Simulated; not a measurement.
# AuGd, r2SCAN: a self-consistent calculation at fixed positions

Program: an electronic-structure code (development build), plane waves with its own PAW datasets. The cell is strained, with displaced atoms. It was generated, and needn't be a real material.

## Input

Lengths are in Å, energies in eV and positions fractional. Keys for the starting density, mixing and convergence are left out.

```yaml
crystal:
  lattice:
    - [3.579985, 0.000338, -0.001645]
    - [0.000338, 3.578907, 0.000205]
    - [-0.001645, 0.000205, 3.578952]
  atoms:
    - { symbol: Au, position: [0.958742, 0.043662, 0.010257] }
    - { symbol: Gd, position: [0.447393, 0.569459, 0.498619] }
kpoints:
  mp_grid: { grid: [5, 5, 5], shift: [0.0, 0.0, 0.0] }
magnetization:
  spin_polarized: false
scf:
  occupations: { method: fermi_dirac, width: 0.0267 }
  lower_state_search: standard
hamiltonian:
  pseudopotentials: { kind: paw }
  xc: r2scan
basis:
  ecutwfc: 500
```

## Result

- Free energy: -22503.5110 eV per cell, -11251.7555 eV per atom (its zero depends on the PAW datasets)
- Energy extrapolated to zero smearing: -22503.5082 eV per cell
- Valence electrons: 37
- k-points at the start of the run: 63
- Spin: not polarised

Electrons near each atom are the smooth valence density's integral over a sphere (radii in Å: Au 1.40, Gd 1.40). The spheres may overlap, only waves up to 11 Å⁻¹ are summed, and the values aren't ionic charges.

| Atom | Electrons |
|---|---|
| Au 1 | 17.96 |
| Gd 2 | 15.91 |

Long-wave Fourier components of the smooth valence density, as the integral over the cell of the density times exp(-iG·r), in electrons:

| h k l | d, Å | Re | Im |
|---|---|---|---|
| 1 0 0 | 3.580 | 1.65 | -0.46 |
| 0 0 1 | 3.579 | 1.42 | -0.98 |
| 0 1 0 | 3.579 | 2.07 | 1.45 |
| 1 0 -1 | 2.532 | 17.9 | 5.98 |
| 1 1 0 | 2.531 | 18.8 | -1.10 |
| 0 1 1 | 2.531 | 17.5 | -7.00 |
| 1 -1 0 | 2.531 | 15.0 | 11.2 |
| 0 1 -1 | 2.530 | 17.7 | -5.91 |
| 1 0 1 | 2.530 | 18.1 | 4.89 |
| 1 1 -1 | 2.067 | 0.33 | 1.17 |
| 1 -1 -1 | 2.067 | 0.95 | -0.71 |
| 1 1 1 | 2.066 | 0.33 | 0.10 |
| 1 -1 1 | 2.066 | 1.52 | -1.62 |
| 2 0 0 | 1.790 | 9.29 | 6.18 |

This state isn't known to be the ground state. Spin polarisation was switched off, and a magnetic state may lie much lower.
